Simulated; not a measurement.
# ClF, r2SCAN: a self-consistent calculation at fixed positions

Program: an electronic-structure code (development build), plane waves with its own PAW datasets. The cell is a known structure type with other elements put in, at an estimated volume. It was generated, and needn't be a real material.

## Input

Lengths are in Å, energies in eV and positions fractional. Keys for the starting density, mixing and convergence are left out.

```yaml
crystal:
  lattice:
    - [0.0, 2.548961, 2.548961]
    - [2.548961, 0.0, 2.548961]
    - [2.548961, 2.548961, 0.0]
  atoms:
    - { symbol: Cl, position: [0.0, 0.0, 0.0] }
    - { symbol: F, position: [0.5, 0.5, 0.5] }
kpoints:
  mp_grid: { grid: [6, 6, 6], shift: [0.0, 0.0, 0.0] }
magnetization:
  spin_polarized: false
scf:
  occupations: { method: fermi_dirac }
  lower_state_search: "off"
hamiltonian:
  pseudopotentials: { kind: paw }
  xc: r2scan
basis:
  ecutwfc: 500
```

## Result

- Free energy: -1889.1056 eV per cell, -944.5528 eV per atom (its zero depends on the PAW datasets)
- Energy extrapolated to zero smearing: -1889.0349 eV per cell
- Valence electrons: 14
- k-points at the start of the run: 16
- Spin: not polarised

Electrons near each atom are the smooth valence density's integral over a sphere (radii in Å: Cl 1.28, F 0.96). The spheres may overlap, only waves up to 11 Å⁻¹ are summed, and the values aren't ionic charges.

| Atom | Electrons |
|---|---|
| Cl 1 | 5.75 |
| F 2 | 6.44 |

Long-wave Fourier components of the smooth valence density, as its integral over the cell times exp(-iG·r), in electrons:

| h k l | d, Å | Re | Im |
|---|---|---|---|
| 0 0 1 | 2.943 | -2.07 | 0.00 |
| 0 1 0 | 2.943 | -2.07 | 0.00 |
| 1 0 0 | 2.943 | -2.07 | 0.00 |
| 1 1 1 | 2.943 | -2.07 | 0.00 |
| 0 1 1 | 2.549 | 7.39 | 0.00 |
| 1 0 1 | 2.549 | 7.39 | 0.00 |
| 1 1 0 | 2.549 | 7.39 | 0.00 |
| 1 2 1 | 1.802 | 4.34 | 0.00 |
| 2 1 1 | 1.802 | 4.34 | 0.00 |
| 0 1 -1 | 1.802 | 4.34 | 0.00 |
| 1 0 -1 | 1.802 | 4.34 | 0.00 |
| 1 1 2 | 1.802 | 4.34 | 0.00 |
| 1 -1 0 | 1.802 | 4.34 | 0.00 |
| 0 1 2 | 1.537 | -2.38 | 0.00 |

This state isn't known to be the ground state.
